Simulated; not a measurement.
# Zn4Pd2O8, r2SCAN: a self-consistent calculation at fixed positions

Program: an electronic-structure code (development build), plane waves with its own PAW datasets. The cell is strained, with displaced atoms. It was generated, and needn't be a real material.

## Input

Lengths are in Å, energies in eV and positions fractional. Keys for the starting density, mixing and convergence are left out.

```yaml
crystal:
  lattice:
    - [0.016554, 4.291308, 4.300362]
    - [4.216118, 0.024861, 4.292055]
    - [4.273631, 4.340514, -0.032652]
  atoms:
    - { symbol: Zn, position: [0.494601, 0.473249, 0.513627] }
    - { symbol: Zn, position: [0.007037, 0.503703, 0.50346] }
    - { symbol: Zn, position: [0.479506, 0.519068, 0.003787] }
    - { symbol: Zn, position: [0.511587, 0.981888, 0.49282] }
    - { symbol: Pd, position: [0.900935, 0.882492, 0.863936] }
    - { symbol: Pd, position: [0.106132, 0.131174, 0.136982] }
    - { symbol: O, position: [0.209327, 0.244594, 0.299839] }
    - { symbol: O, position: [0.258144, 0.723236, 0.765328] }
    - { symbol: O, position: [0.262605, 0.244899, 0.759598] }
    - { symbol: O, position: [0.749145, 0.288834, 0.695753] }
    - { symbol: O, position: [0.714236, 0.234038, 0.304799] }
    - { symbol: O, position: [0.753466, 0.733061, 0.75913] }
    - { symbol: O, position: [0.245132, 0.743103, 0.274826] }
    - { symbol: O, position: [0.747802, 0.760868, 0.263757] }
kpoints:
  mp_grid: { grid: [4, 4, 4], shift: [0.5, 0.5, 0.0] }
magnetization:
  spin_polarized: false
scf:
  occupations: { method: cold, width: 0.0103 }
  lower_state_search: "off"
hamiltonian:
  pseudopotentials: { kind: paw }
  xc: r2scan
basis:
  ecutwfc: 500
```

## Result

- Free energy: -31811.2314 eV per cell, -2272.2308 eV per atom (its zero depends on the PAW datasets)
- Energy extrapolated to zero smearing: -31811.2314 eV per cell
- Valence electrons: 132
- k-points at the start of the run: 32
- Spin: not polarised

Electrons near each atom are the smooth valence density's integral over a sphere (radii in Å: Zn 1.40, Pd 1.40, O 0.95). The spheres may overlap, only waves up to 11 Å⁻¹ are summed, and the values aren't ionic charges.

| Atom | Electrons |
|---|---|
| Zn 1 | 12.02 |
| Zn 2 | 11.71 |
| Zn 3 | 11.36 |
| Zn 4 | 11.69 |
| Pd 5 | 17.77 |
| Pd 6 | 17.85 |
| O 7 | 5.67 |
| O 8 | 5.78 |
| O 9 | 5.67 |
| O 10 | 5.66 |
| O 11 | 5.70 |
| O 12 | 5.65 |
| O 13 | 5.70 |
| O 14 | 5.65 |

Long-wave Fourier components of the smooth valence density, as its integral over the cell times exp(-iG·r), in electrons:

| h k l | d, Å | Re | Im |
|---|---|---|---|
| 0 0 1 | 5.000 | -6.38 | 0.62 |
| 1 1 1 | 4.950 | 0.17 | -0.09 |
| 1 0 0 | 4.924 | 3.14 | -1.71 |
| 0 1 0 | 4.911 | -0.90 | 0.09 |
| 1 1 0 | 4.312 | 3.61 | 2.07 |
| 1 0 1 | 4.303 | 2.17 | -4.10 |
| 0 1 1 | 4.236 | -1.43 | 1.35 |
| 0 1 -1 | 3.054 | 22.6 | 7.94 |
| 1 1 2 | 3.045 | -22.4 | -0.93 |
| 2 1 1 | 3.038 | -22.5 | 4.15 |
| 1 0 -1 | 3.036 | 22.1 | -2.62 |
| 1 2 1 | 3.008 | -22.8 | 8.53 |
| 1 -1 0 | 2.993 | 22.4 | 2.77 |
| 1 1 -1 | 2.611 | 30.0 | -3.00 |

This state isn't known to be the ground state.
